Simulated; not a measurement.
# PrH, a composed functional: a self-consistent calculation at fixed positions

Program: an electronic-structure code (development build), plane waves with its own PAW datasets. The cell is a crystal's, with a point defect. It was generated, and needn't be a real material.

## Input

Lengths are in Å, energies in eV and positions fractional. Keys for the starting density, mixing and convergence are left out.

```yaml
crystal:
  lattice:
    - [0.007194, 2.755393, 2.754374]
    - [2.748476, 0.009941, 2.751627]
    - [2.752307, 2.756477, 0.00611]
  atoms:
    - { symbol: Pr, position: [0.037679, 0.011191, 0.924139] }
    - { symbol: H, position: [0.823068, 0.744026, 0.69426] }
kpoints:
  mp_grid: { grid: [6, 6, 6], shift: [0.5, 0.5, 0.0] }
magnetization:
  spin_polarized: false
scf:
  occupations: { method: fermi_dirac }
  lower_state_search: "off"
hamiltonian:
  pseudopotentials: { kind: paw }
  xc: { exchange: pbe, correlation: lda }
basis:
  ecutwfc: 420
```

## Result

- Free energy: -7018.4570 eV per cell, -3509.2285 eV per atom (its zero depends on the PAW datasets)
- Energy extrapolated to zero smearing: -7018.2357 eV per cell
- Valence electrons: 14
- k-points at the start of the run: 108
- Spin: not polarised

Electrons near each atom are the smooth valence density's integral over a sphere (radii in Å: Pr 1.40, H 0.66). The spheres may overlap, only waves up to 11 Å⁻¹ are summed, and the values aren't ionic charges.

| Atom | Electrons |
|---|---|
| Pr 1 | 10.43 |
| H 2 | 0.70 |

Long-wave Fourier components of the smooth valence density, as its integral over the cell times exp(-iG·r), in electrons:

| h k l | d, Å | Re | Im |
|---|---|---|---|
| 1 1 1 | 3.183 | 5.91 | 0.22 |
| 0 0 1 | 3.174 | 5.09 | 3.52 |
| 1 0 0 | 3.172 | 6.21 | -0.70 |
| 0 1 0 | 3.168 | 5.97 | 0.38 |
| 1 0 1 | 2.751 | 4.12 | 1.28 |
| 1 1 0 | 2.750 | 4.08 | -1.20 |
| 0 1 1 | 2.747 | 3.90 | 1.69 |
| 2 1 1 | 1.948 | 2.74 | -0.41 |
| 1 1 2 | 1.948 | 2.33 | 1.53 |
| 1 2 1 | 1.945 | 2.79 | 0.21 |
| 1 0 -1 | 1.942 | 2.08 | -1.86 |
| 0 1 -1 | 1.942 | 2.43 | -1.34 |
| 1 -1 0 | 1.940 | 2.69 | -0.61 |
| 2 1 2 | 1.662 | 1.14 | 0.82 |

This state isn't known to be the ground state.
